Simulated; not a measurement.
# Si2SrTl2, r2SCAN: a self-consistent calculation at fixed positions

Program: an electronic-structure code (development build), plane waves with its own PAW datasets. The cell is a known structure type with other elements put in, at an estimated volume. It was generated, and needn't be a real material.

## Input

Lengths are in Å, energies in eV and positions fractional. Keys for the starting density, mixing and convergence are left out.

```yaml
crystal:
  lattice:
    - [0.0, 4.693954, 0.0]
    - [4.693954, 0.0, 0.0]
    - [2.346977, 2.346977, -5.377899]
  atoms:
    - { symbol: Si, position: [0.375, 0.375, 0.25] }
    - { symbol: Si, position: [0.625, 0.625, 0.75] }
    - { symbol: Sr, position: [0.0, 0.0, 0.0] }
    - { symbol: Tl, position: [0.75, 0.25, 0.5] }
    - { symbol: Tl, position: [0.25, 0.75, 0.5] }
kpoints:
  mp_grid: { grid: [4, 4, 4], shift: [0.0, 0.0, 0.5] }
magnetization:
  spin_polarized: false
scf:
  occupations: { method: fermi_dirac }
  lower_state_search: "off"
hamiltonian:
  pseudopotentials: { kind: paw }
  xc: r2scan
basis:
  ecutwfc: 500
```

## Result

- Free energy: -27749.6936 eV per cell, -5549.9387 eV per atom (its zero depends on the PAW datasets)
- Energy extrapolated to zero smearing: -27749.6469 eV per cell
- Valence electrons: 44
- k-points at the start of the run: 11
- Spin: not polarised

Electrons near each atom are the smooth valence density's integral over a sphere (radii in Å: Si 1.40, Sr 1.40, Tl 1.40). The spheres may overlap, only waves up to 11 Å⁻¹ are summed, and the values aren't ionic charges.

| Atom | Electrons |
|---|---|
| Si 1 | 3.26 |
| Si 2 | 3.26 |
| Sr 3 | 7.99 |
| Tl 4 | 11.52 |
| Tl 5 | 11.52 |

Long-wave Fourier components of the smooth valence density, as its integral over the cell times exp(-iG·r), in electrons:

| h k l | d, Å | Re | Im |
|---|---|---|---|
| 0 0 1 | 5.378 | -13.5 | 0.00 |
| 0 1 0 | 4.302 | 3.30 | 0.00 |
| 0 1 1 | 4.302 | 3.30 | 0.00 |
| 1 0 0 | 4.302 | 3.30 | 0.00 |
| 1 0 1 | 4.302 | 3.30 | 0.00 |
| 1 1 1 | 3.319 | -7.53 | 0.00 |
| 1 -1 0 | 3.319 | -7.53 | 0.00 |
| 0 1 2 | 2.849 | 5.60 | 0.00 |
| 0 1 -1 | 2.849 | 5.60 | 0.00 |
| 1 0 2 | 2.849 | 5.60 | 0.00 |
| 1 0 -1 | 2.849 | 5.60 | 0.00 |
| 1 1 0 | 2.825 | 17.2 | 0.00 |
| 1 1 2 | 2.825 | 17.2 | 0.00 |
| 1 -1 1 | 2.825 | 17.2 | 0.00 |

This state isn't known to be the ground state.
